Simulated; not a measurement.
# Cu2O4H4, PBE: a self-consistent calculation at fixed positions

Program: an electronic-structure code (development build), plane waves with its own PAW datasets. The cell matches entry 9007849 of the Crystallography Open Database, at 1.025 times its volume per atom.

## Input

Lengths are in Å, energies in eV and positions fractional. Keys for the starting density, mixing and convergence are left out.

```yaml
crystal:
  lattice:
    - [2.971318, 0.0, 0.0]
    - [1.485659, -5.340024, 0.0]
    - [0.0, 0.0, -5.299594]
  atoms:
    - { symbol: Cu, position: [0.182, 0.636, 0.75] }
    - { symbol: Cu, position: [0.818, 0.364, 0.25] }
    - { symbol: O, position: [0.5583, 0.8834, 0.7466] }
    - { symbol: O, position: [0.4417, 0.1166, 0.2466] }
    - { symbol: O, position: [0.7994, 0.4012, 0.8033] }
    - { symbol: O, position: [0.2006, 0.5988, 0.3033] }
    - { symbol: H, position: [0.5058, 0.9884, 0.5882] }
    - { symbol: H, position: [0.4942, 0.0116, 0.0882] }
    - { symbol: H, position: [0.9001, 0.1998, 0.8086] }
    - { symbol: H, position: [0.0999, 0.8002, 0.3086] }
kpoints:
  mp_grid: { grid: [6, 4, 4], shift: [0.0, 0.0, 0.0] }
magnetization:
  spin_polarized: false
scf:
  occupations: { method: fermi_dirac }
  lower_state_search: "off"
hamiltonian:
  pseudopotentials: { kind: paw }
  xc: pbe
basis:
  ecutwfc: 420
```

## Result

- Free energy: -15580.4977 eV per cell, -1558.0498 eV per atom (its zero depends on the PAW datasets)
- Energy extrapolated to zero smearing: -15580.4252 eV per cell
- Valence electrons: 66
- k-points at the start of the run: 42
- Spin: not polarised

Electrons near each atom are the smooth valence density's integral over a sphere (radii in Å: Cu 1.40, O 0.95, H 0.66). The spheres may overlap, only waves up to 11 Å⁻¹ are summed, and the values aren't ionic charges.

| Atom | Electrons |
|---|---|
| Cu 1 | 18.90 |
| Cu 2 | 18.90 |
| O 3 | 5.79 |
| O 4 | 5.79 |
| O 5 | 5.74 |
| O 6 | 5.74 |
| H 7 | 0.95 |
| H 8 | 0.95 |
| H 9 | 0.81 |
| H 10 | 0.81 |

Long-wave Fourier components of the smooth valence density, as its integral over the cell times exp(-iG·r), in electrons:

| h k l | d, Å | Re | Im |
|---|---|---|---|
| 0 1 0 | 5.340 | -21.4 | 0.00 |
| 0 1 1 | 3.762 | -23.9 | -2.60 |
| 0 1 -1 | 3.762 | 23.9 | -2.60 |
| 1 0 0 | 2.863 | 6.08 | 0.00 |
| 1 1 0 | 2.863 | 6.08 | 0.00 |
| 0 2 0 | 2.670 | -0.08 | 0.00 |
| 0 0 2 | 2.650 | -42.0 | 4.45 |
| 1 0 1 | 2.519 | 13.9 | 2.50 |
| 1 0 -1 | 2.519 | -13.9 | 2.50 |
| 1 1 1 | 2.519 | -13.9 | -2.50 |
| 1 1 -1 | 2.519 | 13.9 | -2.50 |
| 0 2 1 | 2.385 | 11.7 | 1.87 |
| 0 2 -1 | 2.385 | -11.7 | 1.87 |
| 0 1 2 | 2.374 | 16.1 | -4.43 |

This state isn't known to be the ground state.
